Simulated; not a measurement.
# NNd, PBE: a self-consistent calculation at fixed positions

Program: an electronic-structure code (development build), plane waves with its own PAW datasets. The cell is strained, with displaced atoms. It was generated, and needn't be a real material.

## Input

Lengths are in Å, energies in eV and positions fractional. Keys for the starting density, mixing and convergence are left out.

```yaml
crystal:
  lattice:
    - [-0.0092, 2.565175, 2.52192]
    - [2.53364, -0.004718, 2.517438]
    - [2.543307, 2.570361, -0.014386]
  atoms:
    - { symbol: "N", position: [0.003936, 0.008968, 0.963543] }
    - { symbol: Nd, position: [0.493655, 0.484416, 0.495246] }
kpoints:
  mp_grid: { grid: [6, 6, 6], shift: [0.5, 0.5, 0.5] }
magnetization:
  spin_polarized: false
scf:
  occupations: { method: fermi_dirac }
  lower_state_search: "off"
hamiltonian:
  pseudopotentials: { kind: paw }
  xc: pbe
basis:
  ecutwfc: 420
```

## Result

- Free energy: -7716.3677 eV per cell, -3858.1839 eV per atom (its zero depends on the PAW datasets)
- Energy extrapolated to zero smearing: -7716.1214 eV per cell
- Valence electrons: 19
- k-points at the start of the run: 108
- Spin: not polarised

Electrons near each atom are the smooth valence density's integral over a sphere (radii in Å: N 1.02, Nd 1.40). The spheres may overlap, only waves up to 11 Å⁻¹ are summed, and the values aren't ionic charges.

| Atom | Electrons |
|---|---|
| N 1 | 4.74 |
| Nd 2 | 11.59 |

Long-wave Fourier components of the smooth valence density, as its integral over the cell times exp(-iG·r), in electrons:

| h k l | d, Å | Re | Im |
|---|---|---|---|
| 0 0 1 | 2.952 | -3.06 | 0.59 |
| 1 0 0 | 2.944 | -2.95 | -0.34 |
| 0 1 0 | 2.937 | -2.92 | -0.82 |
| 1 1 1 | 2.929 | -2.88 | -0.56 |
| 1 0 1 | 2.570 | 8.14 | 0.98 |
| 0 1 1 | 2.543 | 7.99 | 1.16 |
| 1 1 0 | 2.527 | 7.94 | 0.44 |
| 1 1 2 | 1.808 | 3.76 | 1.05 |
| 1 -1 0 | 1.808 | 3.91 | -0.08 |
| 0 1 -1 | 1.805 | 3.83 | -0.31 |
| 1 0 -1 | 1.799 | 3.80 | -0.39 |
| 2 1 1 | 1.798 | 3.79 | 0.66 |
| 1 2 1 | 1.786 | 3.69 | 0.71 |
| 1 0 2 | 1.549 | -0.22 | 0.34 |

This state isn't known to be the ground state.
